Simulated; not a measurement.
# Si2Ba, a composed functional: a self-consistent calculation at fixed positions

Program: an electronic-structure code (development build), plane waves with its own PAW datasets. The cell is a known structure type with other elements put in, at an estimated volume. It was generated, and needn't be a real material.

## Input

Lengths are in Å, energies in eV and positions fractional. Keys for the starting density, mixing and convergence are left out.

```yaml
crystal:
  lattice:
    - [2.053633, 3.556995, 0.0]
    - [-2.053633, 3.556995, 0.0]
    - [0.0, 0.0, 4.349475]
  atoms:
    - { symbol: Si, position: [0.3333, 0.3334, 0.5] }
    - { symbol: Si, position: [0.6666, 0.6667, 0.5] }
    - { symbol: Ba, position: [0.0, 0.0, 0.0] }
kpoints:
  mp_grid: { grid: [3, 3, 3], shift: [0, 0, 0] }
magnetization:
  spin_polarized: false
scf:
  occupations: { method: fermi_dirac, width: 0.131 }
hamiltonian:
  pseudopotentials: { kind: paw }
  xc:
    exchange: pbe
    correlation: pbe
    exx: { coeff: 0.235, omega: 0.227 }
basis:
  ecutwfc: 420
```

## Result

The hybrid ran on the mesh above. Its free energy and density were then corrected to a 5×5×4 mesh, by adding the change that a PBE run showed between the two meshes.

- Free energy: -7227.0419 eV per cell, -2409.0140 eV per atom (its zero depends on the PAW datasets)
- Valence electrons: 18
- k-points at the start of the run: 8
- Spin: not polarised

Electrons near each atom are the smooth valence density's integral over a sphere (radii in Å: Si 1.40, Ba 1.40). The spheres may overlap, only waves up to 11 Å⁻¹ are summed, and the values aren't ionic charges.

| Atom | Electrons |
|---|---|
| Si 1 | 3.55 |
| Si 2 | 3.55 |
| Ba 3 | 7.55 |

Long-wave Fourier components of the smooth valence density, as its integral over the cell times exp(-iG·r), in electrons:

| h k l | d, Å | Re | Im |
|---|---|---|---|
| 0 0 1 | 4.349 | 1.47 | 0.00 |
| 0 1 0 | 3.557 | 2.85 | 0.00 |
| 1 0 0 | 3.557 | 2.85 | 0.00 |
| 1 1 0 | 3.557 | 2.85 | 0.00 |
| 0 1 1 | 2.753 | 3.67 | 0.00 |
| 0 1 -1 | 2.753 | 3.67 | 0.00 |
| 1 0 1 | 2.753 | 3.67 | 0.00 |
| 1 0 -1 | 2.753 | 3.67 | 0.00 |
| 1 1 1 | 2.753 | 3.67 | 0.00 |
| 1 1 -1 | 2.753 | 3.67 | 0.00 |
| 0 0 2 | 2.175 | 1.59 | 0.00 |
| 1 -1 0 | 2.054 | 1.20 | 0.00 |
| 2 1 0 | 2.054 | 1.20 | 0.00 |
| 1 2 0 | 2.054 | 1.20 | 0.00 |

This state isn't known to be the ground state.
